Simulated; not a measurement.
# Fe2O8BaCo2, r2SCAN: a self-consistent calculation at fixed positions

Program: an electronic-structure code (development build), plane waves with its own PAW datasets. The cell is a known structure type with other elements put in, at an estimated volume. It was generated, and needn't be a real material.

## Input

Lengths are in Å, energies in eV and positions fractional. Keys for the starting density, mixing and convergence are left out.

```yaml
crystal:
  lattice:
    - [2.47024037, 4.2785697, 0.0]
    - [-2.47024037, 4.2785697, 0.0]
    - [0.0, -2.85238277, 7.3172256]
  atoms:
    - { symbol: Fe, position: [0.42458, 0.42458, 0.27374] }
    - { symbol: Fe, position: [0.57542, 0.57542, 0.72626] }
    - { symbol: O, position: [0.34994, 0.34994, 0.04982] }
    - { symbol: O, position: [0.65006, 0.65006, 0.95018] }
    - { symbol: Ba, position: [0.0, 0.0, 0.0] }
    - { symbol: O, position: [0.87865, 0.56535, 0.65895] }
    - { symbol: O, position: [0.21495, 0.87865, 0.65895] }
    - { symbol: O, position: [0.56535, 0.21495, 0.65895] }
    - { symbol: O, position: [0.12135, 0.43465, 0.34105] }
    - { symbol: O, position: [0.78505, 0.12135, 0.34105] }
    - { symbol: O, position: [0.43465, 0.78505, 0.34105] }
    - { symbol: Co, position: [0.16957, 0.16957, 0.50871] }
    - { symbol: Co, position: [0.83043, 0.83043, 0.49129] }
kpoints:
  mp_grid: { grid: [4, 4, 3], shift: [0.0, 0.0, 0.0] }
magnetization:
  spin_polarized: false
scf:
  occupations: { method: fermi_dirac }
  lower_state_search: "off"
hamiltonian:
  pseudopotentials: { kind: paw }
  xc: r2scan
basis:
  ecutwfc: 500
```

## Result

- Free energy: -29746.0553 eV per cell, -2288.1581 eV per atom (its zero depends on the PAW datasets)
- Energy extrapolated to zero smearing: -29746.0142 eV per cell
- Valence electrons: 124
- k-points at the start of the run: 26
- Spin: not polarised

Electrons near each atom are the smooth valence density's integral over a sphere (radii in Å: Fe 1.40, O 0.95, Ba 1.40, Co 1.39). The spheres may overlap, only waves up to 11 Å⁻¹ are summed, and the values aren't ionic charges.

| Atom | Electrons |
|---|---|
| Fe 1 | 18.36 |
| Fe 2 | 18.36 |
| O 3 | 5.70 |
| O 4 | 5.70 |
| Ba 5 | 7.33 |
| O 6 | 5.73 |
| O 7 | 5.73 |
| O 8 | 5.73 |
| O 9 | 5.73 |
| O 10 | 5.73 |
| O 11 | 5.73 |
| Co 12 | 16.95 |
| Co 13 | 16.95 |

Long-wave Fourier components of the smooth valence density, as its integral over the cell times exp(-iG·r), in electrons:

| h k l | d, Å | Re | Im |
|---|---|---|---|
| 0 0 1 | 7.317 | -35.8 | 0.00 |
| 0 1 0 | 4.199 | -9.81 | 0.00 |
| 1 0 0 | 4.199 | -9.81 | 0.00 |
| 1 1 -1 | 4.199 | -9.81 | 0.00 |
| 0 1 -1 | 3.986 | 2.85 | 0.00 |
| 1 0 -1 | 3.986 | 2.85 | 0.00 |
| 1 1 0 | 3.986 | 2.85 | 0.00 |
| 0 0 2 | 3.659 | 3.74 | 0.00 |
| 0 1 1 | 3.374 | -23.7 | 0.00 |
| 1 0 1 | 3.374 | -23.7 | 0.00 |
| 1 1 -2 | 3.374 | -23.7 | 0.00 |
| 0 1 -2 | 3.064 | 33.3 | 0.00 |
| 1 0 -2 | 3.064 | 33.3 | 0.00 |
| 1 1 1 | 3.064 | 33.3 | 0.00 |

This state isn't known to be the ground state.
